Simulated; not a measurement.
# Si4Cu4Nb5, PBE: a self-consistent calculation at fixed positions

Program: an electronic-structure code (development build), plane waves with its own PAW datasets. The cell matches entry 1537323 of the Crystallography Open Database, at 1.018 times its volume per atom.

## Input

Lengths are in Å, energies in eV and positions fractional. Keys for the starting density, mixing and convergence are left out.

```yaml
crystal:
  lattice:
    - [0.0, 0.0, 3.62222]
    - [5.12628, -5.12628, 1.81111]
    - [5.12628, 5.12628, -1.81111]
  atoms:
    - { symbol: Si, position: [0.2481, 0.1923, 0.6885] }
    - { symbol: Si, position: [0.4404, 0.3115, 0.1923] }
    - { symbol: Si, position: [0.7519, 0.8077, 0.3115] }
    - { symbol: Si, position: [0.5596, 0.6885, 0.8077] }
    - { symbol: Cu, position: [0.39695, 0.68469, 0.47859] }
    - { symbol: Cu, position: [0.08164, 0.52141, 0.68469] }
    - { symbol: Cu, position: [0.60305, 0.31531, 0.52141] }
    - { symbol: Cu, position: [0.91836, 0.47859, 0.31531] }
    - { symbol: Nb, position: [0.12863, 0.06713, 0.32439] }
    - { symbol: Nb, position: [0.19576, 0.67561, 0.06713] }
    - { symbol: Nb, position: [0.87137, 0.93287, 0.67561] }
    - { symbol: Nb, position: [0.80424, 0.32439, 0.93287] }
    - { symbol: Nb, position: [0.5, 0.0, 0.0] }
kpoints:
  mp_grid: { grid: [5, 3, 3], shift: [0.0, 0.0, 0.0] }
magnetization:
  spin_polarized: false
scf:
  occupations: { method: fermi_dirac }
  lower_state_search: "off"
hamiltonian:
  pseudopotentials: { kind: paw }
  xc: pbe
basis:
  ecutwfc: 420
```

## Result

- Free energy: -51812.0413 eV per cell, -3985.5416 eV per atom (its zero depends on the PAW datasets)
- Energy extrapolated to zero smearing: -51811.9773 eV per cell
- Valence electrons: 157
- k-points at the start of the run: 23
- Spin: not polarised

Electrons near each atom are the smooth valence density's integral over a sphere (radii in Å: Si 1.40, Cu 1.40, Nb 1.40). The spheres may overlap, only waves up to 11 Å⁻¹ are summed, and the values aren't ionic charges.

| Atom | Electrons |
|---|---|
| Si 1 | 3.88 |
| Si 2 | 3.88 |
| Si 3 | 3.88 |
| Si 4 | 3.88 |
| Cu 5 | 18.97 |
| Cu 6 | 18.97 |
| Cu 7 | 18.97 |
| Cu 8 | 18.97 |
| Nb 9 | 11.34 |
| Nb 10 | 11.34 |
| Nb 11 | 11.34 |
| Nb 12 | 11.34 |
| Nb 13 | 11.43 |

Long-wave Fourier components of the smooth valence density, as its integral over the cell times exp(-iG·r), in electrons:

| h k l | d, Å | Re | Im |
|---|---|---|---|
| 0 0 1 | 7.250 | -28.2 | 0.00 |
| 0 1 0 | 7.250 | -28.2 | 0.00 |
| 0 1 1 | 5.126 | 19.2 | 0.00 |
| 0 1 -1 | 5.126 | 19.2 | 0.00 |
| 0 0 2 | 3.625 | 13.3 | 0.00 |
| 0 2 0 | 3.625 | 13.3 | 0.00 |
| 1 0 0 | 3.415 | 7.61 | 0.00 |
| 1 0 -1 | 3.415 | 7.61 | 0.00 |
| 1 1 0 | 3.415 | 7.61 | 0.00 |
| 1 1 -1 | 3.415 | 7.61 | 0.00 |
| 0 1 2 | 3.242 | 10.6 | 0.00 |
| 0 1 -2 | 3.242 | -2.99 | 0.00 |
| 0 2 1 | 3.242 | -2.99 | 0.00 |
| 0 2 -1 | 3.242 | 10.6 | 0.00 |

This state isn't known to be the ground state.
